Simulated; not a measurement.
# Eu2Lu2Cu2Te6, PBE: a self-consistent calculation at fixed positions

Program: an electronic-structure code (development build), plane waves with its own PAW datasets. The cell is strained, with displaced atoms. It was generated, and needn't be a real material.

## Input

Lengths are in Å, energies in eV and positions fractional. Keys for the starting density, mixing and convergence are left out.

```yaml
crystal:
  lattice:
    - [4.265471, -0.006116, -0.014107]
    - [2.142912, -7.212604, 0.053883]
    - [0.036525, 0.094831, -11.075795]
  atoms:
    - { symbol: Eu, position: [0.747809, 0.489396, 0.749867] }
    - { symbol: Eu, position: [0.221062, 0.514709, 0.24837] }
    - { symbol: Lu, position: [0.993945, 0.002364, 0.000623] }
    - { symbol: Lu, position: [0.997839, 0.996749, 0.500639] }
    - { symbol: Cu, position: [0.470725, 0.055411, 0.746196] }
    - { symbol: Cu, position: [0.524835, 0.946609, 0.253571] }
    - { symbol: Te, position: [0.084533, 0.840249, 0.756857] }
    - { symbol: Te, position: [0.915578, 0.156042, 0.250058] }
    - { symbol: Te, position: [0.362943, 0.283427, 0.941791] }
    - { symbol: Te, position: [0.640796, 0.728114, 0.440265] }
    - { symbol: Te, position: [0.638191, 0.725926, 0.064898] }
    - { symbol: Te, position: [0.361166, 0.286357, 0.55897] }
kpoints:
  mp_grid: { grid: [5, 3, 2], shift: [0.5, 0.5, 0.0] }
magnetization:
  spin_polarized: false
scf:
  occupations: { method: fermi_dirac }
  lower_state_search: "off"
hamiltonian:
  pseudopotentials: { kind: paw }
  xc: pbe
basis:
  ecutwfc: 420
```

## Result

- Free energy: -102127.2911 eV per cell, -8510.6076 eV per atom (its zero depends on the PAW datasets)
- Energy extrapolated to zero smearing: -102126.3476 eV per cell
- Valence electrons: 218
- k-points at the start of the run: 16
- Spin: not polarised

Electrons near each atom are the smooth valence density's integral over a sphere (radii in Å: Eu 1.40, Lu 1.40, Cu 1.40, Te 1.40). The spheres may overlap, only waves up to 11 Å⁻¹ are summed, and the values aren't ionic charges.

| Atom | Electrons |
|---|---|
| Eu 1 | 14.71 |
| Eu 2 | 14.71 |
| Lu 3 | 22.84 |
| Lu 4 | 22.81 |
| Cu 5 | 18.45 |
| Cu 6 | 18.54 |
| Te 7 | 14.29 |
| Te 8 | 14.29 |
| Te 9 | 14.21 |
| Te 10 | 14.25 |
| Te 11 | 14.24 |
| Te 12 | 14.21 |

Long-wave Fourier components of the smooth valence density, as its integral over the cell times exp(-iG·r), in electrons:

| h k l | d, Å | Re | Im |
|---|---|---|---|
| 0 0 1 | 11.074 | -0.21 | -0.68 |
| 0 1 0 | 7.209 | 55.4 | 0.86 |
| 0 1 -1 | 6.089 | -11.7 | 0.52 |
| 0 1 1 | 5.995 | 10.6 | -1.54 |
| 0 0 2 | 5.537 | -6.63 | -0.26 |
| 0 1 -2 | 4.428 | 15.7 | -1.53 |
| 0 1 2 | 4.356 | 13.7 | 0.18 |
| 1 1 0 | 4.093 | -1.40 | 2.40 |
| 1 0 0 | 4.087 | -0.43 | 0.93 |
| 1 0 1 | 3.848 | 7.92 | -2.01 |
| 1 1 1 | 3.841 | -4.10 | 2.69 |
| 1 1 -1 | 3.838 | 6.94 | -2.66 |
| 1 0 -1 | 3.820 | -5.86 | 1.90 |
| 0 0 3 | 3.692 | -0.38 | -0.54 |

This state isn't known to be the ground state.
